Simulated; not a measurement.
# Y2CuO6W, a composed functional: a self-consistent calculation at fixed positions

Program: an electronic-structure code (development build), plane waves with its own PAW datasets. The cell is a known structure type with other elements put in, then strained and with its atoms displaced. It was generated, and needn't be a real material.

## Input

Lengths are in Å, energies in eV and positions fractional. Keys for the starting density, mixing and convergence are left out.

```yaml
crystal:
  lattice:
    - [0.014354, 5.323902, -0.009582]
    - [5.305751, 0.014354, 0.036223]
    - [2.631977, 2.676555, -4.24117]
  atoms:
    - { symbol: "Y", position: [0.733833, 0.250349, 0.505771] }
    - { symbol: "Y", position: [0.234812, 0.750073, 0.502048] }
    - { symbol: Cu, position: [0.008224, 0.998492, 0.996996] }
    - { symbol: O, position: [0.262898, 0.263701, 0.461978] }
    - { symbol: O, position: [0.733564, 0.721453, 0.540559] }
    - { symbol: W, position: [0.50581, 0.50538, 0.004336] }
    - { symbol: O, position: [0.220972, 0.281776, 0.017024] }
    - { symbol: O, position: [0.271015, 0.792073, 0.99935] }
    - { symbol: O, position: [0.746014, 0.693685, 0.034077] }
    - { symbol: O, position: [0.721697, 0.207079, 0.002436] }
kpoints:
  mp_grid: { grid: [4, 4, 4], shift: [0.5, 0.5, 0.5] }
magnetization:
  spin_polarized: false
scf:
  occupations: { method: fermi_dirac, width: 0.0173 }
  lower_state_search: "off"
hamiltonian:
  pseudopotentials: { kind: paw }
  xc: { exchange: slater, correlation: lda }
basis:
  ecutwfc: 420
```

## Result

- Free energy: -27514.2161 eV per cell, -2751.4216 eV per atom (its zero depends on the PAW datasets)
- Energy extrapolated to zero smearing: -27514.2145 eV per cell
- Valence electrons: 91
- k-points at the start of the run: 32
- Spin: not polarised

Electrons near each atom are the smooth valence density's integral over a sphere (radii in Å: Y 1.40, Cu 1.40, O 0.95, W 1.40). The spheres may overlap, only waves up to 11 Å⁻¹ are summed, and the values aren't ionic charges.

| Atom | Electrons |
|---|---|
| Y 1 | 8.65 |
| Y 2 | 8.63 |
| Cu 3 | 19.71 |
| O 4 | 5.68 |
| O 5 | 5.67 |
| W 6 | 14.05 |
| O 7 | 5.75 |
| O 8 | 5.76 |
| O 9 | 5.86 |
| O 10 | 5.71 |

Long-wave Fourier components of the smooth valence density, as its integral over the cell times exp(-iG·r), in electrons:

| h k l | d, Å | Re | Im |
|---|---|---|---|
| 0 1 0 | 4.529 | 5.11 | 0.15 |
| 1 0 1 | 4.521 | 4.69 | -0.07 |
| 1 0 0 | 4.506 | 4.75 | -0.49 |
| 0 1 1 | 4.475 | 5.99 | 1.19 |
| 0 0 1 | 4.254 | 22.5 | -1.27 |
| 1 1 1 | 3.768 | 21.3 | -1.70 |
| 1 -1 0 | 3.748 | 21.3 | -2.59 |
| 1 1 0 | 2.831 | 21.7 | -1.97 |
| 1 -1 1 | 2.829 | 21.6 | -0.87 |
| 1 1 2 | 2.811 | 21.5 | 0.56 |
| 1 -1 -1 | 2.796 | 21.3 | 1.79 |
| 2 0 1 | 2.662 | 21.1 | -0.84 |
| 0 2 1 | 2.653 | 22.7 | 0.44 |
| 0 1 -1 | 2.515 | 9.94 | -0.52 |

This state isn't known to be the ground state.
